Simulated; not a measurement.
# Pt3Y, PBE: a self-consistent calculation at fixed positions

Program: an electronic-structure code (development build), plane waves with its own PAW datasets. The cell is a crystal's, with a point defect. It was generated, and needn't be a real material.

## Input

Lengths are in Å, energies in eV and positions fractional. Keys for the starting density, mixing and convergence are left out.

```yaml
crystal:
  lattice:
    - [4.13927, -0.002227, -0.003361]
    - [-0.002227, 4.136657, 0.003452]
    - [-0.003361, 0.003452, 4.142016]
  atoms:
    - { symbol: Pt, position: [0.010289, 0.519731, 0.515904] }
    - { symbol: "Y", position: [0.522801, 0.024744, 0.507058] }
    - { symbol: Pt, position: [0.553181, 0.54298, 0.014431] }
    - { symbol: Pt, position: [0.998703, 0.980672, 0.997674] }
kpoints:
  mp_grid: { grid: [4, 4, 4], shift: [0.0, 0.5, 0.0] }
magnetization:
  spin_polarized: false
scf:
  occupations: { method: fermi_dirac, width: 0.0748 }
  lower_state_search: "off"
hamiltonian:
  pseudopotentials: { kind: paw }
  xc: pbe
basis:
  ecutwfc: 420
```

## Result

- Free energy: -41421.2448 eV per cell, -10355.3112 eV per atom (its zero depends on the PAW datasets)
- Energy extrapolated to zero smearing: -41421.2134 eV per cell
- Valence electrons: 65
- k-points at the start of the run: 32
- Spin: not polarised

Electrons near each atom are the smooth valence density's integral over a sphere (radii in Å: Pt 1.40, Y 1.40). The spheres may overlap, only waves up to 11 Å⁻¹ are summed, and the values aren't ionic charges.

| Atom | Electrons |
|---|---|
| Pt 1 | 16.98 |
| Y 2 | 9.10 |
| Pt 3 | 17.02 |
| Pt 4 | 17.02 |

Long-wave Fourier components of the smooth valence density, as its integral over the cell times exp(-iG·r), in electrons:

| h k l | d, Å | Re | Im |
|---|---|---|---|
| 0 0 1 | 4.142 | 6.52 | 0.64 |
| 1 0 0 | 4.139 | 7.31 | 4.74 |
| 0 1 0 | 4.137 | -6.07 | 5.87 |
| 1 0 -1 | 2.930 | -5.23 | 1.60 |
| 0 1 1 | 2.929 | 5.93 | 3.85 |
| 1 -1 0 | 2.928 | 5.43 | -2.52 |
| 1 0 1 | 2.925 | -4.52 | 5.39 |
| 0 1 -1 | 2.925 | 5.64 | 3.32 |
| 1 1 0 | 2.924 | 3.95 | -1.16 |
| 1 -1 -1 | 2.393 | 28.8 | 0.72 |
| 1 1 1 | 2.389 | 26.4 | -7.82 |
| 1 1 -1 | 2.389 | 27.7 | -4.86 |
| 1 -1 1 | 2.388 | 28.8 | -2.55 |
| 0 0 2 | 2.071 | 23.0 | -2.64 |

This state isn't known to be the ground state.
